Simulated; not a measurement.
# Rh6Pa2, PBE: a self-consistent calculation at fixed positions

Program: an electronic-structure code (development build), plane waves with its own PAW datasets. The cell is strained, with displaced atoms. It was generated, and needn't be a real material.

## Input

Lengths are in Å, energies in eV and positions fractional. Keys for the starting density, mixing and convergence are left out.

```yaml
crystal:
  lattice:
    - [4.049964, 0.07342, -3.964275]
    - [0.039501, 3.910347, -0.033919]
    - [4.144206, 0.005582, 4.058517]
  atoms:
    - { symbol: Rh, position: [0.243987, 0.523349, 0.755138] }
    - { symbol: Rh, position: [0.730092, 0.495466, 0.274287] }
    - { symbol: Rh, position: [0.005188, 0.984564, 0.500883] }
    - { symbol: Rh, position: [0.517523, 0.007204, 0.988] }
    - { symbol: Rh, position: [0.25967, 0.488287, 0.230572] }
    - { symbol: Rh, position: [0.769925, 0.526539, 0.74051] }
    - { symbol: Pa, position: [0.020335, 0.997695, 0.025142] }
    - { symbol: Pa, position: [0.4941, 0.025829, 0.503191] }
kpoints:
  mp_grid: { grid: [3, 5, 3], shift: [0.0, 0.5, 0.0] }
magnetization:
  spin_polarized: false
scf:
  occupations: { method: fermi_dirac }
  lower_state_search: "off"
hamiltonian:
  pseudopotentials: { kind: paw }
  xc: pbe
basis:
  ecutwfc: 420
```

## Result

- Free energy: -65719.2960 eV per cell, -8214.9120 eV per atom (its zero depends on the PAW datasets)
- Energy extrapolated to zero smearing: -65719.1858 eV per cell
- Valence electrons: 128
- k-points at the start of the run: 23
- Spin: not polarised

Electrons near each atom are the smooth valence density's integral over a sphere (radii in Å: Rh 1.40, Pa 1.40). The spheres may overlap, only waves up to 11 Å⁻¹ are summed, and the values aren't ionic charges.

| Atom | Electrons |
|---|---|
| Rh 1 | 16.54 |
| Rh 2 | 16.54 |
| Rh 3 | 16.49 |
| Rh 4 | 16.45 |
| Rh 5 | 16.61 |
| Rh 6 | 16.45 |
| Pa 7 | 10.05 |
| Pa 8 | 10.07 |

Long-wave Fourier components of the smooth valence density, as its integral over the cell times exp(-iG·r), in electrons:

| h k l | d, Å | Re | Im |
|---|---|---|---|
| 0 0 1 | 5.799 | -1.02 | 0.13 |
| 1 0 0 | 5.665 | -0.34 | -0.62 |
| 1 0 1 | 4.096 | -11.9 | -1.25 |
| 1 0 -1 | 4.010 | -11.4 | -5.85 |
| 0 1 0 | 3.909 | -11.6 | 2.33 |
| 1 1 0 | 3.258 | -0.33 | 3.12 |
| 0 1 1 | 3.244 | -4.02 | -0.54 |
| 0 1 -1 | 3.239 | 5.34 | -1.01 |
| 1 -1 0 | 3.179 | 0.97 | -2.74 |
| 0 0 2 | 2.900 | -11.5 | -0.02 |
| 1 1 1 | 2.857 | -12.4 | -1.11 |
| 2 0 0 | 2.832 | -11.7 | -3.27 |
| 1 1 -1 | 2.824 | -11.5 | 8.27 |
| 1 -1 1 | 2.800 | -12.1 | 0.68 |

This state isn't known to be the ground state.
